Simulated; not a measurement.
# Ba2CaMoO6, PBEsol: a self-consistent calculation at fixed positions

Program: an electronic-structure code (development build), plane waves with its own PAW datasets. The cell is strained, with displaced atoms. It was generated, and needn't be a real material.

## Input

Lengths are in Å, energies in eV and positions fractional. Keys for the starting density, mixing and convergence are left out.

```yaml
crystal:
  lattice:
    - [-0.008505, 4.241653, 4.275961]
    - [4.193738, 0.042624, 4.224832]
    - [4.208187, 4.204975, 0.028174]
  atoms:
    - { symbol: Ba, position: [0.249082, 0.25323, 0.247489] }
    - { symbol: Ba, position: [0.739356, 0.74737, 0.758267] }
    - { symbol: Ca, position: [0.99223, 0.992896, 0.992511] }
    - { symbol: Mo, position: [0.501455, 0.509021, 0.500663] }
    - { symbol: O, position: [0.731933, 0.281422, 0.258788] }
    - { symbol: O, position: [0.262021, 0.72741, 0.280048] }
    - { symbol: O, position: [0.265538, 0.724671, 0.733529] }
    - { symbol: O, position: [0.728493, 0.257799, 0.728195] }
    - { symbol: O, position: [0.270684, 0.274798, 0.721284] }
    - { symbol: O, position: [0.718258, 0.742727, 0.275058] }
kpoints:
  mp_grid: { grid: [4, 4, 4], shift: [0.0, 0.0, 0.5] }
magnetization:
  spin_polarized: false
scf:
  occupations: { method: gaussian, width: 0.1683 }
  lower_state_search: "off"
hamiltonian:
  pseudopotentials: { kind: paw }
  xc: pbesol
basis:
  ecutwfc: 420
```

## Result

- Free energy: -21793.7057 eV per cell, -2179.3706 eV per atom (its zero depends on the PAW datasets)
- Energy extrapolated to zero smearing: -21793.7057 eV per cell
- Valence electrons: 80
- k-points at the start of the run: 32
- Spin: not polarised

Electrons near each atom are the smooth valence density's integral over a sphere (radii in Å: Ba 1.40, Ca 1.40, Mo 1.40, O 0.95). The spheres may overlap, only waves up to 11 Å⁻¹ are summed, and the values aren't ionic charges.

| Atom | Electrons |
|---|---|
| Ba 1 | 7.34 |
| Ba 2 | 7.34 |
| Ca 3 | 8.83 |
| Mo 4 | 13.69 |
| O 5 | 5.65 |
| O 6 | 5.66 |
| O 7 | 5.71 |
| O 8 | 5.69 |
| O 9 | 5.65 |
| O 10 | 5.70 |

Long-wave Fourier components of the smooth valence density, as its integral over the cell times exp(-iG·r), in electrons:

| h k l | d, Å | Re | Im |
|---|---|---|---|
| 1 0 0 | 4.903 | -7.43 | 0.33 |
| 1 1 1 | 4.890 | -7.38 | 1.61 |
| 0 0 1 | 4.847 | -6.96 | 0.38 |
| 0 1 0 | 4.825 | -7.18 | 0.93 |
| 1 1 0 | 4.236 | 16.8 | 0.54 |
| 0 1 1 | 4.205 | 16.7 | -0.02 |
| 1 0 1 | 4.201 | 16.8 | 1.14 |
| 2 1 1 | 3.011 | 11.5 | 0.10 |
| 1 0 -1 | 2.992 | 11.5 | 0.80 |
| 1 2 1 | 2.976 | 11.2 | 1.69 |
| 1 1 2 | 2.974 | 11.4 | -0.02 |
| 1 -1 0 | 2.970 | 11.2 | 1.35 |
| 0 1 -1 | 2.955 | 11.2 | -0.74 |
| 2 1 0 | 2.567 | 1.20 | 1.16 |

This state isn't known to be the ground state.
